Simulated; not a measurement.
# HfAs, r2SCAN: a self-consistent calculation at fixed positions

Program: an electronic-structure code (development build), plane waves with its own PAW datasets. The cell is a known structure type with other elements put in, at an estimated volume. It was generated, and needn't be a real material.

## Input

Lengths are in Å, energies in eV and positions fractional. Keys for the starting density, mixing and convergence are left out.

```yaml
crystal:
  lattice:
    - [0.0, 2.761861, 2.761861]
    - [2.761861, 0.0, 2.761861]
    - [2.761861, 2.761861, 0.0]
  atoms:
    - { symbol: Hf, position: [0.0, 0.0, 0.0] }
    - { symbol: As, position: [0.5, 0.5, 0.5] }
kpoints:
  mp_grid: { grid: [6, 6, 6], shift: [0.0, 0.0, 0.0] }
magnetization:
  spin_polarized: false
scf:
  occupations: { method: fermi_dirac }
  lower_state_search: "off"
hamiltonian:
  pseudopotentials: { kind: paw }
  xc: r2scan
basis:
  ecutwfc: 500
```

## Result

- Free energy: -20599.6890 eV per cell, -10299.8445 eV per atom (its zero depends on the PAW datasets)
- Energy extrapolated to zero smearing: -20599.6662 eV per cell
- Valence electrons: 41
- k-points at the start of the run: 16
- Spin: not polarised

Electrons near each atom are the smooth valence density's integral over a sphere (radii in Å: Hf 1.40, As 1.40). The spheres may overlap, only waves up to 11 Å⁻¹ are summed, and the values aren't ionic charges.

| Atom | Electrons |
|---|---|
| Hf 1 | 23.84 |
| As 2 | 14.43 |

Long-wave Fourier components of the smooth valence density, as the integral over the cell of the density times exp(-iG·r), in electrons:

| h k l | d, Å | Re | Im |
|---|---|---|---|
| 0 1 0 | 3.189 | 7.47 | 0.00 |
| 1 0 0 | 3.189 | 7.47 | 0.00 |
| 0 0 1 | 3.189 | 7.47 | 0.00 |
| 1 1 1 | 3.189 | 7.47 | 0.00 |
| 0 1 1 | 2.762 | 25.9 | 0.00 |
| 1 0 1 | 2.762 | 25.9 | 0.00 |
| 1 1 0 | 2.762 | 25.9 | 0.00 |
| 0 1 -1 | 1.953 | 18.8 | 0.00 |
| 1 0 -1 | 1.953 | 18.8 | 0.00 |
| 1 1 2 | 1.953 | 18.8 | 0.00 |
| 1 2 1 | 1.953 | 18.8 | 0.00 |
| 1 -1 0 | 1.953 | 18.8 | 0.00 |
| 2 1 1 | 1.953 | 18.8 | 0.00 |
| 0 1 2 | 1.665 | 3.72 | 0.00 |

This state isn't known to be the ground state.
